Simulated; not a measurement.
# Bi2Ba2O6, HSE06: a self-consistent calculation at fixed positions

Program: an electronic-structure code (development build), plane waves with its own PAW datasets. The cell matches entry 1541112 of the Crystallography Open Database, at 1.036 times its volume per atom.

## Input

Lengths are in Å, energies in eV and positions fractional. Keys for the starting density, mixing and convergence are left out.

```yaml
crystal:
  lattice:
    - [0.0, 6.218224, 0.0]
    - [3.119717, -3.109112, 4.390936]
    - [3.144853, 3.109112, -4.390936]
  atoms:
    - { symbol: Bi, position: [0.0, 0.0, 0.0] }
    - { symbol: Bi, position: [0.5, 0.5, 0.5] }
    - { symbol: Ba, position: [0.2487, 0.7516, 0.2542] }
    - { symbol: Ba, position: [0.7513, 0.2484, 0.7458] }
    - { symbol: O, position: [0.2247, 0.2284, 0.2938] }
    - { symbol: O, position: [0.2901, 0.7716, 0.7062] }
    - { symbol: O, position: [0.7753, 0.7716, 0.7062] }
    - { symbol: O, position: [0.7099, 0.2284, 0.2938] }
    - { symbol: O, position: [0.2604, 0.321, 0.8002] }
    - { symbol: O, position: [0.7396, 0.679, 0.1998] }
kpoints:
  mp_grid: { grid: [2, 2, 2], shift: [0, 0, 0] }
magnetization:
  spin_polarized: false
scf:
  occupations: { method: fermi_dirac }
hamiltonian:
  pseudopotentials: { kind: paw }
  xc: hse06
basis:
  ecutwfc: 420
```

## Result

The hybrid ran on the mesh above. Its free energy and density were then corrected to a 4×4×4 mesh, by adding the change that a PBE run showed between the two meshes.

- Free energy: -40115.0026 eV per cell, -4011.5003 eV per atom (its zero depends on the PAW datasets)
- Valence electrons: 86
- k-points at the start of the run: 6
- Spin: not polarised

Electrons near each atom are the smooth valence density's integral over a sphere (radii in Å: Bi 1.40, Ba 1.40, O 0.95). The spheres may overlap, only waves up to 11 Å⁻¹ are summed, and the values aren't ionic charges.

| Atom | Electrons |
|---|---|
| Bi 1 | 12.65 |
| Bi 2 | 12.96 |
| Ba 3 | 7.31 |
| Ba 4 | 7.31 |
| O 5 | 5.66 |
| O 6 | 5.66 |
| O 7 | 5.66 |
| O 8 | 5.66 |
| O 9 | 5.66 |
| O 10 | 5.66 |

Long-wave Fourier components of the smooth valence density, as its integral over the cell times exp(-iG·r), in electrons:

| h k l | d, Å | Re | Im |
|---|---|---|---|
| 0 0 1 | 5.107 | -2.93 | 0.00 |
| 0 1 0 | 5.093 | -1.63 | 0.00 |
| 1 -1 1 | 5.075 | -1.60 | 0.00 |
| 1 0 0 | 5.075 | -1.60 | 0.00 |
| 1 0 1 | 4.413 | 19.7 | 0.00 |
| 1 -1 0 | 4.413 | 19.7 | 0.00 |
| 0 1 -1 | 4.391 | 18.7 | 0.00 |
| 0 1 1 | 3.132 | 11.8 | 0.00 |
| 1 0 -1 | 3.116 | 14.8 | 0.00 |
| 1 -1 2 | 3.116 | 14.8 | 0.00 |
| 1 1 0 | 3.110 | 15.0 | 0.00 |
| 1 -2 1 | 3.110 | 15.0 | 0.00 |
| 2 -1 1 | 3.109 | 14.1 | 0.00 |
| 1 0 2 | 2.667 | 6.43 | 0.00 |

This state isn't known to be the ground state.
